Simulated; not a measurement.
# Cr3Ga12, a composed functional +U: a self-consistent calculation at fixed positions

Program: an electronic-structure code (development build), plane waves with its own PAW datasets. The cell is a known structure type with other elements put in, then strained and with its atoms displaced. It was generated, and needn't be a real material.

## Input

Lengths are in Å, energies in eV and positions fractional. Keys for the starting density, mixing and convergence are left out.

```yaml
crystal:
  lattice:
    - [5.420219, 0.055266, 0.049807]
    - [2.616811, -9.083639, 0.137822]
    - [0.91708, 0.075049, -5.325684]
  atoms:
    - { symbol: Cr, position: [0.284838, 0.277857, 0.156649], spin: 3.0 }
    - { symbol: Cr, position: [0.550475, 0.728884, 0.218503], spin: -3.0 }
    - { symbol: Ga, position: [0.285634, 0.989009, 0.01316] }
    - { symbol: Cr, position: [0.77179, 0.009527, 0.836457], spin: 3.0 }
    - { symbol: Ga, position: [0.602926, 0.986098, 0.346795] }
    - { symbol: Ga, position: [0.824938, 0.229802, 0.080628] }
    - { symbol: Ga, position: [0.0378, 0.775585, 0.076002] }
    - { symbol: Ga, position: [0.439312, 0.249899, 0.682575] }
    - { symbol: Ga, position: [0.73086, 0.761484, 0.648387] }
    - { symbol: Ga, position: [0.003317, 0.178052, 0.596775] }
    - { symbol: Ga, position: [0.2157, 0.855649, 0.530282] }
    - { symbol: Ga, position: [0.854276, 0.44055, 0.436636] }
    - { symbol: Ga, position: [0.33566, 0.519031, 0.400446] }
    - { symbol: Ga, position: [0.975015, 0.504231, 0.891454] }
    - { symbol: Ga, position: [0.481751, 0.517814, 0.933503] }
kpoints:
  mp_grid: { grid: [4, 2, 4], shift: [0.5, 0.5, 0.5] }
magnetization:
  spin_polarized: true
scf:
  occupations: { method: fermi_dirac }
hamiltonian:
  pseudopotentials: { kind: paw }
  xc: { exchange: r2scan, correlation: pbe }
  hubbard:
    sites: [{ species: Cr, l: d, u_eff: 6.98 }]
    projectors: all-electron-ortho-atomic
basis:
  ecutwfc: 500
```

## Result

- Free energy: -55612.6335 eV per cell, -3707.5089 eV per atom (its zero depends on the PAW datasets)
- Energy extrapolated to zero smearing: -55612.5383 eV per cell
- Valence electrons: 198
- k-points at the start of the run: 16
- Spin: collinear
- Total spin moment of the cell: about 4.1 μB

Electrons near each atom are the smooth valence density's integral over a sphere (radii in Å: Cr 1.40, Ga 1.40). The spheres may overlap, only waves up to 11 Å⁻¹ are summed, and the values aren't ionic charges. The spin moments are the program's own, from other spheres that don't overlap.

| Atom | Electrons | Spin moment, μB |
|---|---|---|
| Cr 1 | 13.18 | 4.01 |
| Cr 2 | 13.32 | -3.80 |
| Ga 3 | 12.03 | -0.04 |
| Cr 4 | 13.33 | 3.93 |
| Ga 5 | 12.02 | -0.04 |
| Ga 6 | 11.99 | -0.06 |
| Ga 7 | 11.94 | 0.01 |
| Ga 8 | 11.96 | -0.04 |
| Ga 9 | 11.96 | 0.01 |
| Ga 10 | 12.06 | -0.04 |
| Ga 11 | 12.03 | 0.00 |
| Ga 12 | 12.00 | 0.00 |
| Ga 13 | 12.00 | 0.00 |
| Ga 14 | 11.96 | -0.02 |
| Ga 15 | 12.02 | 0.00 |

Long-wave Fourier components of the smooth valence density, as its integral over the cell times exp(-iG·r), in electrons:

| h k l | d, Å | Re | Im |
|---|---|---|---|
| 0 1 0 | 9.108 | 2.87 | -1.58 |
| 0 0 1 | 5.333 | 7.80 | -3.78 |
| 1 0 0 | 5.155 | -4.93 | 2.60 |
| 1 1 0 | 5.111 | -3.98 | -2.51 |
| 0 1 -1 | 4.653 | -5.92 | -8.10 |
| 0 2 0 | 4.554 | -0.90 | 8.99 |
| 0 1 1 | 4.553 | 7.36 | 2.91 |
| 1 0 1 | 4.048 | -8.67 | 11.2 |
| 1 -1 0 | 4.046 | 3.97 | 11.2 |
| 1 1 1 | 3.993 | -5.62 | 8.46 |
| 1 2 0 | 3.982 | 2.44 | 4.34 |
| 0 2 -1 | 3.506 | -2.36 | -16.6 |
| 1 -1 1 | 3.461 | 11.0 | 0.08 |
| 1 1 -1 | 3.447 | 14.0 | 6.96 |

This state isn't known to be the ground state.
